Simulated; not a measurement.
# In2Co3S2, r2SCAN: a self-consistent calculation at fixed positions

Program: an electronic-structure code (development build), plane waves with its own PAW datasets. The cell is strained, with displaced atoms. It was generated, and needn't be a real material.

## Input

Lengths are in Å, energies in eV and positions fractional. Keys for the starting density, mixing and convergence are left out.

```yaml
crystal:
  lattice:
    - [-0.045214, -3.06589, 4.378258]
    - [2.647152, -1.668442, -4.431921]
    - [2.899038, 1.663946, 4.371874]
  atoms:
    - { symbol: In, position: [0.001727, 0.008391, 0.995562] }
    - { symbol: Co, position: [0.985483, 0.509017, 0.518508] }
    - { symbol: Co, position: [0.480861, 0.975334, 0.490027] }
    - { symbol: Co, position: [0.013105, 0.994584, 0.503075] }
    - { symbol: S, position: [0.754508, 0.288967, 0.839143] }
    - { symbol: S, position: [0.2808, 0.749928, 0.19467] }
    - { symbol: In, position: [0.473803, 0.480869, 0.498376] }
kpoints:
  mp_grid: { grid: [4, 4, 4], shift: [0.5, 0.0, 0.0] }
magnetization:
  spin_polarized: true
scf:
  occupations: { method: fermi_dirac }
hamiltonian:
  pseudopotentials: { kind: paw }
  xc: r2scan
basis:
  ecutwfc: 500
```

## Result

- Free energy: -28431.3820 eV per cell, -4061.6260 eV per atom (its zero depends on the PAW datasets)
- Energy extrapolated to zero smearing: -28431.3258 eV per cell
- Valence electrons: 89
- k-points at the start of the run: 32
- Spin: collinear
- Total spin moment of the cell: about 2.9 μB

Electrons near each atom are the smooth valence density's integral over a sphere (radii in Å: In 1.40, Co 1.39, S 1.32). The spheres may overlap, only waves up to 11 Å⁻¹ are summed, and the values aren't ionic charges. The spin moments are the program's own, from other spheres that don't overlap.

| Atom | Electrons | Spin moment, μB |
|---|---|---|
| In 1 | 11.42 | -0.03 |
| Co 2 | 17.04 | 1.13 |
| Co 3 | 17.24 | 1.04 |
| Co 4 | 17.27 | 0.99 |
| S 5 | 5.55 | -0.01 |
| S 6 | 6.02 | -0.03 |
| In 7 | 11.53 | -0.04 |

Long-wave Fourier components of the smooth valence density, as its integral over the cell times exp(-iG·r), in electrons:

| h k l | d, Å | Re | Im |
|---|---|---|---|
| 0 0 1 | 4.583 | -40.6 | 0.87 |
| 0 1 0 | 4.449 | 13.5 | 2.04 |
| 1 0 0 | 4.417 | 14.1 | -3.26 |
| 1 -1 1 | 4.394 | 12.7 | 3.19 |
| 0 1 -1 | 3.891 | -2.80 | -0.85 |
| 1 -1 0 | 3.880 | -2.95 | -2.55 |
| 1 0 1 | 3.816 | -2.80 | 7.53 |
| 1 0 -1 | 2.784 | 6.03 | -0.18 |
| 0 1 1 | 2.772 | 5.64 | -5.03 |
| 1 -1 2 | 2.748 | 5.10 | -1.55 |
| 1 -2 1 | 2.712 | 6.05 | -0.02 |
| 1 1 0 | 2.701 | 6.03 | -3.81 |
| 2 -1 1 | 2.672 | 5.81 | 3.27 |
| 1 -1 -1 | 2.382 | 8.56 | 2.49 |

This state isn't known to be the ground state.
